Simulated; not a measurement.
# Si2Cu2Nd, PBE: a self-consistent calculation at fixed positions

Program: an electronic-structure code (development build), plane waves with its own PAW datasets. The cell is a known structure type with other elements put in, at an estimated volume. It was generated, and needn't be a real material.

## Input

Lengths are in Å, energies in eV and positions fractional. Keys for the starting density, mixing and convergence are left out.

```yaml
crystal:
  lattice:
    - [0.0, 4.082674, 0.0]
    - [4.082674, 0.0, 0.0]
    - [2.041337, 2.041337, -5.054287]
  atoms:
    - { symbol: Si, position: [0.375, 0.375, 0.25] }
    - { symbol: Si, position: [0.625, 0.625, 0.75] }
    - { symbol: Cu, position: [0.75, 0.25, 0.5] }
    - { symbol: Cu, position: [0.25, 0.75, 0.5] }
    - { symbol: Nd, position: [0.0, 0.0, 0.0] }
kpoints:
  mp_grid: { grid: [5, 5, 4], shift: [0.0, 0.0, 0.0] }
magnetization:
  spin_polarized: false
scf:
  occupations: { method: fermi_dirac }
  lower_state_search: "off"
hamiltonian:
  pseudopotentials: { kind: paw }
  xc: pbe
basis:
  ecutwfc: 420
```

## Result

- Free energy: -21854.2777 eV per cell, -4370.8555 eV per atom (its zero depends on the PAW datasets)
- Energy extrapolated to zero smearing: -21853.9757 eV per cell
- Valence electrons: 60
- k-points at the start of the run: 33
- Spin: not polarised

Electrons near each atom are the smooth valence density's integral over a sphere (radii in Å: Si 1.40, Cu 1.40, Nd 1.40). The spheres may overlap, only waves up to 11 Å⁻¹ are summed, and the values aren't ionic charges.

| Atom | Electrons |
|---|---|
| Si 1 | 3.53 |
| Si 2 | 3.53 |
| Cu 3 | 18.80 |
| Cu 4 | 18.80 |
| Nd 5 | 11.61 |

Long-wave Fourier components of the smooth valence density, as its integral over the cell times exp(-iG·r), in electrons:

| h k l | d, Å | Re | Im |
|---|---|---|---|
| 0 0 1 | 5.054 | -23.9 | 0.00 |
| 0 1 0 | 3.786 | 5.81 | 0.00 |
| 0 1 1 | 3.786 | 5.81 | 0.00 |
| 1 0 0 | 3.786 | 5.81 | 0.00 |
| 1 0 1 | 3.786 | 5.81 | 0.00 |
| 1 1 1 | 2.887 | -20.6 | 0.00 |
| 1 -1 0 | 2.887 | -20.6 | 0.00 |
| 0 1 2 | 2.599 | 6.22 | 0.00 |
| 0 1 -1 | 2.599 | 6.22 | 0.00 |
| 1 0 2 | 2.599 | 6.22 | 0.00 |
| 1 0 -1 | 2.599 | 6.22 | 0.00 |
| 0 0 2 | 2.527 | 30.5 | 0.00 |
| 1 1 0 | 2.507 | 31.5 | 0.00 |
| 1 1 2 | 2.507 | 31.5 | 0.00 |

This state isn't known to be the ground state.
